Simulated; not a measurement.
# Cd2V2O6, ωPBEh: a self-consistent calculation at fixed positions

Program: an electronic-structure code (development build), plane waves with its own PAW datasets. The cell is a known structure type with other elements put in, at an estimated volume. It was generated, and needn't be a real material.

## Input

Lengths are in Å, energies in eV and positions fractional. Keys for the starting density, mixing and convergence are left out.

```yaml
crystal:
  lattice:
    - [5.47108, 0.0, 0.0]
    - [2.73554, -5.232118, 0.0]
    - [0.0, 0.0, -5.520124]
  atoms:
    - { symbol: Cd, position: [0.4267, 0.1466, 0.0] }
    - { symbol: Cd, position: [0.5733, 0.8534, 0.5] }
    - { symbol: V, position: [0.0686, 0.8628, 0.989] }
    - { symbol: V, position: [0.9314, 0.1372, 0.489] }
    - { symbol: O, position: [0.2333, 0.01, 0.736] }
    - { symbol: O, position: [0.7667, 0.99, 0.236] }
    - { symbol: O, position: [0.7567, 0.01, 0.736] }
    - { symbol: O, position: [0.2433, 0.99, 0.236] }
    - { symbol: O, position: [0.233, 0.534, 0.975] }
    - { symbol: O, position: [0.767, 0.466, 0.475] }
kpoints:
  mp_grid: { grid: [3, 2, 2], shift: [0, 0, 0] }
magnetization:
  spin_polarized: false
scf:
  occupations: { method: fermi_dirac, width: 0.0252 }
hamiltonian:
  pseudopotentials: { kind: paw }
  xc: wpbeh
basis:
  ecutwfc: 420
```

## Result

The hybrid ran on the mesh above. Its free energy and density were then corrected to a 4×4×3 mesh, by adding the change that a PBE run showed between the two meshes.

- Free energy: -25740.6859 eV per cell, -2574.0686 eV per atom (its zero depends on the PAW datasets)
- Valence electrons: 102
- k-points at the start of the run: 8
- Spin: not polarised

Electrons near each atom are the smooth valence density's integral over a sphere (radii in Å: Cd 1.40, V 1.40, O 0.95). The spheres may overlap, only waves up to 11 Å⁻¹ are summed, and the values aren't ionic charges.

| Atom | Electrons |
|---|---|
| Cd 1 | 19.11 |
| Cd 2 | 19.11 |
| V 3 | 12.98 |
| V 4 | 12.98 |
| O 5 | 5.76 |
| O 6 | 5.76 |
| O 7 | 5.75 |
| O 8 | 5.75 |
| O 9 | 5.71 |
| O 10 | 5.71 |

Long-wave Fourier components of the smooth valence density, as its integral over the cell times exp(-iG·r), in electrons:

| h k l | d, Å | Re | Im |
|---|---|---|---|
| 0 1 0 | 5.232 | 46.0 | 0.00 |
| 1 0 0 | 4.848 | -8.34 | 0.00 |
| 1 1 0 | 4.848 | -8.34 | 0.00 |
| 0 1 1 | 3.797 | -0.03 | -7.85 |
| 0 1 -1 | 3.797 | 0.03 | -7.85 |
| 1 0 1 | 3.643 | 2.05 | -30.8 |
| 1 0 -1 | 3.643 | -2.05 | -30.8 |
| 1 1 1 | 3.643 | -2.05 | 30.8 |
| 1 1 -1 | 3.643 | 2.05 | 30.8 |
| 1 2 0 | 2.941 | -2.21 | 0.00 |
| 1 -1 0 | 2.941 | -2.21 | 0.00 |
| 0 0 2 | 2.760 | 31.7 | 1.68 |
| 2 1 0 | 2.736 | 31.8 | 0.00 |
| 0 2 0 | 2.616 | 15.0 | 0.00 |

This state isn't known to be the ground state.
